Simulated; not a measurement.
# Mn2Fe4O8, PBE +U: a self-consistent calculation at fixed positions

Program: an electronic-structure code (development build), plane waves with its own PAW datasets. The cell is a known structure type with other elements put in, at an estimated volume. It was generated, and needn't be a real material.

## Input

Lengths are in Å, energies in eV and positions fractional. Keys for the starting density, mixing and convergence are left out.

```yaml
crystal:
  lattice:
    - [0.0, 4.11906161, 4.11906161]
    - [4.11906161, 0.0, 4.11906161]
    - [4.11906161, 4.11906161, 0.0]
  atoms:
    - { symbol: Mn, position: [0.125, 0.125, 0.125], spin: 4.5 }
    - { symbol: Mn, position: [0.875, 0.875, 0.875], spin: 4.5 }
    - { symbol: Fe, position: [0.5, 0.5, 0.5], spin: 4.0 }
    - { symbol: Fe, position: [0.0, 0.5, 0.5], spin: 4.0 }
    - { symbol: Fe, position: [0.5, 0.5, 0.0], spin: 4.0 }
    - { symbol: Fe, position: [0.5, 0.0, 0.5], spin: 4.0 }
    - { symbol: O, position: [0.2648, 0.2648, 0.2648] }
    - { symbol: O, position: [0.2944, 0.7352, 0.7352] }
    - { symbol: O, position: [0.2648, 0.2648, 0.7056] }
    - { symbol: O, position: [0.7352, 0.2944, 0.7352] }
    - { symbol: O, position: [0.7056, 0.2648, 0.2648] }
    - { symbol: O, position: [0.7352, 0.7352, 0.7352] }
    - { symbol: O, position: [0.2648, 0.7056, 0.2648] }
    - { symbol: O, position: [0.7352, 0.7352, 0.2944] }
kpoints:
  mp_grid: { grid: [4, 4, 4], shift: [0.0, 0.0, 0.0] }
magnetization:
  spin_polarized: true
scf:
  occupations: { method: fermi_dirac }
hamiltonian:
  pseudopotentials: { kind: paw }
  xc: pbe
  hubbard:
    projectors: all-electron-ortho-atomic
    sites:
      - { species: Fe, l: d, u_eff: 4.5 }
      - { species: Mn, l: d, u_eff: 2.53 }
basis:
  ecutwfc: 420
```

## Result

- Free energy: -30246.9747 eV per cell, -2160.4982 eV per atom (its zero depends on the PAW datasets)
- Energy extrapolated to zero smearing: -30246.9741 eV per cell
- Valence electrons: 142
- k-points at the start of the run: 8
- Spin: collinear
- Total spin moment of the cell: about 10.0 μB

Electrons near each atom are the smooth valence density's integral over a sphere (radii in Å: Mn 1.40, Fe 1.40, O 0.95). The spheres may overlap, only waves up to 11 Å⁻¹ are summed, and the values aren't ionic charges. The spin moments are the program's own, from other spheres that don't overlap.

| Atom | Electrons | Spin moment, μB |
|---|---|---|
| Mn 1 | 14.59 | -3.81 |
| Mn 2 | 14.59 | -3.81 |
| Fe 3 | 16.47 | 3.85 |
| Fe 4 | 16.47 | 3.85 |
| Fe 5 | 16.47 | 3.85 |
| Fe 6 | 16.47 | 3.85 |
| O 7 | 5.84 | 0.24 |
| O 8 | 5.84 | 0.24 |
| O 9 | 5.84 | 0.24 |
| O 10 | 5.84 | 0.24 |
| O 11 | 5.84 | 0.24 |
| O 12 | 5.84 | 0.24 |
| O 13 | 5.84 | 0.24 |
| O 14 | 5.84 | 0.24 |

Long-wave Fourier components of the smooth valence density, as its integral over the cell times exp(-iG·r), in electrons:

| h k l | d, Å | Re | Im |
|---|---|---|---|
| 0 0 1 | 4.756 | -15.2 | 0.00 |
| 0 1 0 | 4.756 | -15.2 | 0.00 |
| 1 0 0 | 4.756 | -15.2 | 0.00 |
| 1 1 1 | 4.756 | 15.2 | 0.00 |
| 0 1 -1 | 2.913 | 21.5 | 0.00 |
| 1 0 -1 | 2.913 | 21.5 | 0.00 |
| 1 1 2 | 2.913 | -21.5 | 0.00 |
| 1 2 1 | 2.913 | -21.5 | 0.00 |
| 1 -1 0 | 2.913 | 21.5 | 0.00 |
| 2 1 1 | 2.913 | -21.5 | 0.00 |
| 1 1 -1 | 2.484 | 31.3 | 0.00 |
| 1 2 0 | 2.484 | -31.3 | 0.00 |
| 2 1 0 | 2.484 | -31.3 | 0.00 |
| 2 2 1 | 2.484 | -31.3 | 0.00 |

This state isn't known to be the ground state.
